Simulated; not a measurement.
# BeK4P2, r2SCAN: a self-consistent calculation at fixed positions

Program: an electronic-structure code (development build), plane waves with its own PAW datasets. The cell is a known structure type with other elements put in, at an estimated volume. It was generated, and needn't be a real material.

## Input

Lengths are in Å, energies in eV and positions fractional. Keys for the starting density, mixing and convergence are left out.

```yaml
crystal:
  lattice:
    - [2.848423, 4.933612, 0.0]
    - [-2.848423, 4.933612, 0.0]
    - [0.0, -3.289071, 8.624442]
  atoms:
    - { symbol: Be, position: [0.0, 0.0, 0.0] }
    - { symbol: K, position: [0.37615, 0.37615, 0.12845] }
    - { symbol: K, position: [0.62385, 0.62385, 0.87155] }
    - { symbol: P, position: [0.07985, 0.07985, 0.23955] }
    - { symbol: P, position: [0.92015, 0.92015, 0.76045] }
    - { symbol: K, position: [0.20833, 0.20833, 0.62499] }
    - { symbol: K, position: [0.79167, 0.79167, 0.37501] }
kpoints:
  mp_grid: { grid: [4, 4, 2], shift: [0.0, 0.0, 0.0] }
magnetization:
  spin_polarized: false
scf:
  occupations: { method: fermi_dirac }
  lower_state_search: "off"
hamiltonian:
  pseudopotentials: { kind: paw }
  xc: r2scan
basis:
  ecutwfc: 500
```

## Result

- Free energy: -7785.0914 eV per cell, -1112.1559 eV per atom (its zero depends on the PAW datasets)
- Energy extrapolated to zero smearing: -7785.0912 eV per cell
- Valence electrons: 48
- k-points at the start of the run: 14
- Spin: not polarised

Electrons near each atom are the smooth valence density's integral over a sphere (radii in Å: Be 1.31, K 1.40, P 1.39). The spheres may overlap, only waves up to 11 Å⁻¹ are summed, and the values aren't ionic charges.

| Atom | Electrons |
|---|---|
| Be 1 | 1.96 |
| K 2 | 7.83 |
| K 3 | 7.83 |
| P 4 | 4.39 |
| P 5 | 4.39 |
| K 6 | 7.82 |
| K 7 | 7.82 |

Long-wave Fourier components of the smooth valence density, as its integral over the cell times exp(-iG·r), in electrons:

| h k l | d, Å | Re | Im |
|---|---|---|---|
| 0 0 1 | 8.624 | 2.10 | 0.00 |
| 0 1 0 | 4.846 | 1.56 | 0.00 |
| 1 0 0 | 4.846 | 1.56 | 0.00 |
| 1 1 -1 | 4.846 | 1.56 | 0.00 |
| 0 1 -1 | 4.610 | -6.45 | 0.00 |
| 1 0 -1 | 4.610 | -6.45 | 0.00 |
| 1 1 0 | 4.610 | -6.45 | 0.00 |
| 0 0 2 | 4.312 | -6.34 | 0.00 |
| 0 1 1 | 3.923 | -7.75 | 0.00 |
| 1 0 1 | 3.923 | -7.75 | 0.00 |
| 1 1 -2 | 3.923 | -7.75 | 0.00 |
| 0 1 -2 | 3.571 | 16.3 | 0.00 |
| 1 0 -2 | 3.571 | 16.3 | 0.00 |
| 1 1 1 | 3.571 | 16.3 | 0.00 |

This state isn't known to be the ground state.
